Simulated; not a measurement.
# Al2H6MgSi2, r2SCAN: a self-consistent calculation at fixed positions

Program: an electronic-structure code (development build), plane waves with its own PAW datasets. The cell is a stack of two films. It was generated, and needn't be a real material.

## Input

Lengths are in Å, energies in eV and positions fractional. Keys for the starting density, mixing and convergence are left out.

```yaml
crystal:
  lattice:
    - [5.00757, -0.144444, -0.190099]
    - [-1.828306, 3.810995, 0.145273]
    - [-0.242535, 0.134343, 6.153999]
  atoms:
    - { symbol: Al, position: [0.892924, 0.13592, 0.467713] }
    - { symbol: Al, position: [0.256993, 0.835447, 0.203481] }
    - { symbol: H, position: [0.513038, 0.900847, 0.394975] }
    - { symbol: H, position: [0.557469, 0.094729, 0.026976] }
    - { symbol: H, position: [0.074041, 0.033095, 0.223504] }
    - { symbol: H, position: [0.312941, 0.320193, 0.521683] }
    - { symbol: H, position: [0.979034, 0.483532, 0.288162] }
    - { symbol: H, position: [0.430211, 0.541157, 0.10384] }
    - { symbol: Mg, position: [0.680424, 0.691954, 0.790278] }
    - { symbol: Si, position: [0.123103, 0.412536, 0.717421] }
    - { symbol: Si, position: [0.274634, 0.976684, 0.874809] }
kpoints:
  mp_grid: { grid: [4, 5, 3], shift: [0.5, 0.0, 0.5] }
magnetization:
  spin_polarized: false
scf:
  occupations: { method: gaussian, width: 0.0101 }
  lower_state_search: "off"
hamiltonian:
  pseudopotentials: { kind: paw }
  xc: r2scan
basis:
  ecutwfc: 500
```

## Result

- Free energy: -4373.5885 eV per cell, -397.5990 eV per atom (its zero depends on the PAW datasets)
- Energy extrapolated to zero smearing: -4373.5885 eV per cell
- Valence electrons: 30
- k-points at the start of the run: 30
- Spin: not polarised

Electrons near each atom are the smooth valence density's integral over a sphere (radii in Å: Al 1.40, H 0.66, Mg 1.40, Si 1.40). The spheres may overlap, only waves up to 11 Å⁻¹ are summed, and the values aren't ionic charges.

| Atom | Electrons |
|---|---|
| Al 1 | 2.71 |
| Al 2 | 2.97 |
| H 3 | 0.76 |
| H 4 | 0.74 |
| H 5 | 0.75 |
| H 6 | 0.64 |
| H 7 | 0.79 |
| H 8 | 0.64 |
| Mg 9 | 9.08 |
| Si 10 | 3.85 |
| Si 11 | 3.93 |

Long-wave Fourier components of the smooth valence density, as its integral over the cell times exp(-iG·r), in electrons:

| h k l | d, Å | Re | Im |
|---|---|---|---|
| 0 0 1 | 6.137 | 2.26 | 8.34 |
| 1 0 0 | 4.448 | -2.18 | 1.95 |
| 1 -1 0 | 3.867 | 6.00 | 1.86 |
| 0 1 0 | 3.754 | -1.21 | 6.06 |
| 1 0 -1 | 3.692 | 2.93 | 2.96 |
| 1 0 1 | 3.517 | -7.87 | -2.25 |
| 1 -1 -1 | 3.405 | 1.99 | -9.72 |
| 0 1 1 | 3.261 | -5.06 | -0.26 |
| 1 -1 1 | 3.152 | 0.45 | 5.19 |
| 0 1 -1 | 3.147 | 5.67 | 5.66 |
| 0 0 2 | 3.068 | -6.95 | 3.41 |
| 1 0 -2 | 2.588 | 3.03 | -3.40 |
| 1 -1 -2 | 2.510 | -6.03 | -2.16 |
| 2 -1 0 | 2.470 | -3.01 | 4.33 |

This state isn't known to be the ground state.
